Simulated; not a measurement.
# Na2O8Zn2N4, PBE: a self-consistent calculation at fixed positions

Program: an electronic-structure code (development build), plane waves with its own PAW datasets. The cell is a known structure type with other elements put in, then strained and with its atoms displaced. It was generated, and needn't be a real material.

## Input

Lengths are in Å, energies in eV and positions fractional. Keys for the starting density, mixing and convergence are left out.

```yaml
crystal:
  lattice:
    - [-3.851492, 5.181, 0.005413]
    - [3.803827, -0.029699, 5.264448]
    - [3.839053, 5.171819, -0.055001]
  atoms:
    - { symbol: Na, position: [0.505392, 0.994135, 0.511962] }
    - { symbol: Na, position: [0.75017, 0.498414, 0.753343] }
    - { symbol: O, position: [0.331241, 0.169951, 0.079166] }
    - { symbol: O, position: [0.422916, 0.328054, 0.49647] }
    - { symbol: O, position: [0.499312, 0.6753, 0.401377] }
    - { symbol: O, position: [0.070513, 0.814913, 0.339972] }
    - { symbol: Zn, position: [0.003974, 0.004107, 0.992125] }
    - { symbol: Zn, position: [0.248846, 0.502142, 0.245937] }
    - { symbol: O, position: [0.788863, 0.18499, 0.687225] }
    - { symbol: O, position: [0.839023, 0.310256, 0.134283] }
    - { symbol: O, position: [0.122462, 0.682818, 0.848151] }
    - { symbol: O, position: [0.689523, 0.815435, 0.786039] }
    - { symbol: "N", position: [0.273623, 0.003157, 0.272226] }
    - { symbol: "N", position: [0.51206, 0.487061, 0.527069] }
    - { symbol: "N", position: [0.800783, 0.999873, 0.792603] }
    - { symbol: "N", position: [0.0442, 0.504473, 0.037227] }
kpoints:
  mp_grid: { grid: [4, 4, 4], shift: [0.0, 0.5, 0.0] }
magnetization:
  spin_polarized: false
scf:
  occupations: { method: fermi_dirac }
  lower_state_search: "off"
hamiltonian:
  pseudopotentials: { kind: paw }
  xc: pbe
basis:
  ecutwfc: 420
```

## Result

- Free energy: -15671.5560 eV per cell, -979.4723 eV per atom (its zero depends on the PAW datasets)
- Energy extrapolated to zero smearing: -15671.4213 eV per cell
- Valence electrons: 110
- k-points at the start of the run: 32
- Spin: not polarised

Electrons near each atom are the smooth valence density's integral over a sphere (radii in Å: Na 1.40, O 0.95, Zn 1.40, N 1.02). The spheres may overlap, only waves up to 11 Å⁻¹ are summed, and the values aren't ionic charges.

| Atom | Electrons |
|---|---|
| Na 1 | 8.41 |
| Na 2 | 8.41 |
| O 3 | 6.13 |
| O 4 | 6.33 |
| O 5 | 5.96 |
| O 6 | 5.96 |
| Zn 7 | 10.96 |
| Zn 8 | 10.93 |
| O 9 | 6.09 |
| O 10 | 5.99 |
| O 11 | 6.17 |
| O 12 | 6.14 |
| N 13 | 6.32 |
| N 14 | 6.67 |
| N 15 | 6.55 |
| N 16 | 6.47 |

Long-wave Fourier components of the smooth valence density, as its integral over the cell times exp(-iG·r), in electrons:

| h k l | d, Å | Re | Im |
|---|---|---|---|
| 0 0 1 | 5.371 | 1.19 | -1.50 |
| 1 0 0 | 5.354 | 1.16 | -1.83 |
| 1 -1 0 | 5.322 | 1.65 | 1.11 |
| 0 1 0 | 5.294 | -0.13 | 0.01 |
| 0 1 1 | 5.286 | 2.05 | 2.24 |
| 1 0 1 | 5.176 | 0.04 | -0.07 |
| 1 -1 -1 | 3.845 | 0.62 | -0.50 |
| 1 -1 1 | 3.719 | 5.45 | 0.26 |
| 1 1 1 | 3.683 | 4.73 | -1.01 |
| 1 0 -1 | 3.135 | 56.2 | -1.26 |
| 2 -1 0 | 3.090 | -8.70 | -5.73 |
| 1 -2 -1 | 3.088 | 56.6 | -0.63 |
| 0 1 -1 | 3.087 | 6.78 | -7.73 |
| 0 1 2 | 3.083 | -8.82 | -5.73 |

This state isn't known to be the ground state.
